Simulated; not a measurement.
# As4S2Hf3, r2SCAN: a self-consistent calculation at fixed positions

Program: an electronic-structure code (development build), plane waves with its own PAW datasets. The cell is a known structure type with other elements put in, at an estimated volume. It was generated, and needn't be a real material.

## Input

Lengths are in Å, energies in eV and positions fractional. Keys for the starting density, mixing and convergence are left out.

```yaml
crystal:
  lattice:
    - [0.0, 4.084221, 0.0]
    - [4.084221, 0.0, 0.0]
    - [2.04211, 2.04211, -10.004276]
  atoms:
    - { symbol: As, position: [0.9201, 0.4201, 0.1598] }
    - { symbol: As, position: [0.4201, 0.9201, 0.1598] }
    - { symbol: As, position: [0.0799, 0.5799, 0.8402] }
    - { symbol: As, position: [0.5799, 0.0799, 0.8402] }
    - { symbol: S, position: [0.1913, 0.1913, 0.6174] }
    - { symbol: S, position: [0.8087, 0.8087, 0.3826] }
    - { symbol: Hf, position: [0.0, 0.0, 0.0] }
    - { symbol: Hf, position: [0.34054, 0.34054, 0.31892] }
    - { symbol: Hf, position: [0.65946, 0.65946, 0.68108] }
kpoints:
  mp_grid: { grid: [5, 5, 2], shift: [0.5, 0.5, 0.5] }
magnetization:
  spin_polarized: false
scf:
  occupations: { method: fermi_dirac }
  lower_state_search: "off"
hamiltonian:
  pseudopotentials: { kind: paw }
  xc: r2scan
basis:
  ecutwfc: 500
```

## Result

- Free energy: -68472.4222 eV per cell, -7608.0469 eV per atom (its zero depends on the PAW datasets)
- Energy extrapolated to zero smearing: -68472.3649 eV per cell
- Valence electrons: 150
- k-points at the start of the run: 15
- Spin: not polarised

Electrons near each atom are the smooth valence density's integral over a sphere (radii in Å: As 1.40, S 1.32, Hf 1.40). The spheres may overlap, only waves up to 11 Å⁻¹ are summed, and the values aren't ionic charges.

| Atom | Electrons |
|---|---|
| As 1 | 14.53 |
| As 2 | 14.53 |
| As 3 | 14.53 |
| As 4 | 14.53 |
| S 5 | 5.32 |
| S 6 | 5.32 |
| Hf 7 | 24.49 |
| Hf 8 | 23.97 |
| Hf 9 | 23.97 |

Long-wave Fourier components of the smooth valence density, as its integral over the cell times exp(-iG·r), in electrons:

| h k l | d, Å | Re | Im |
|---|---|---|---|
| 0 0 1 | 10.004 | 26.6 | 0.00 |
| 0 0 2 | 5.002 | -27.2 | 0.00 |
| 0 1 0 | 4.002 | 1.32 | 0.00 |
| 0 1 1 | 4.002 | 1.32 | 0.00 |
| 1 0 0 | 4.002 | 1.32 | 0.00 |
| 1 0 1 | 4.002 | 1.32 | 0.00 |
| 0 1 2 | 3.483 | 50.7 | 0.00 |
| 0 1 -1 | 3.483 | 50.7 | 0.00 |
| 1 0 2 | 3.483 | 50.7 | 0.00 |
| 1 0 -1 | 3.483 | 50.7 | 0.00 |
| 0 0 3 | 3.335 | 14.9 | 0.00 |
| 1 -1 0 | 2.888 | 16.3 | 0.00 |
| 1 1 1 | 2.888 | 16.3 | 0.00 |
| 0 1 3 | 2.858 | 12.0 | 0.00 |

This state isn't known to be the ground state.
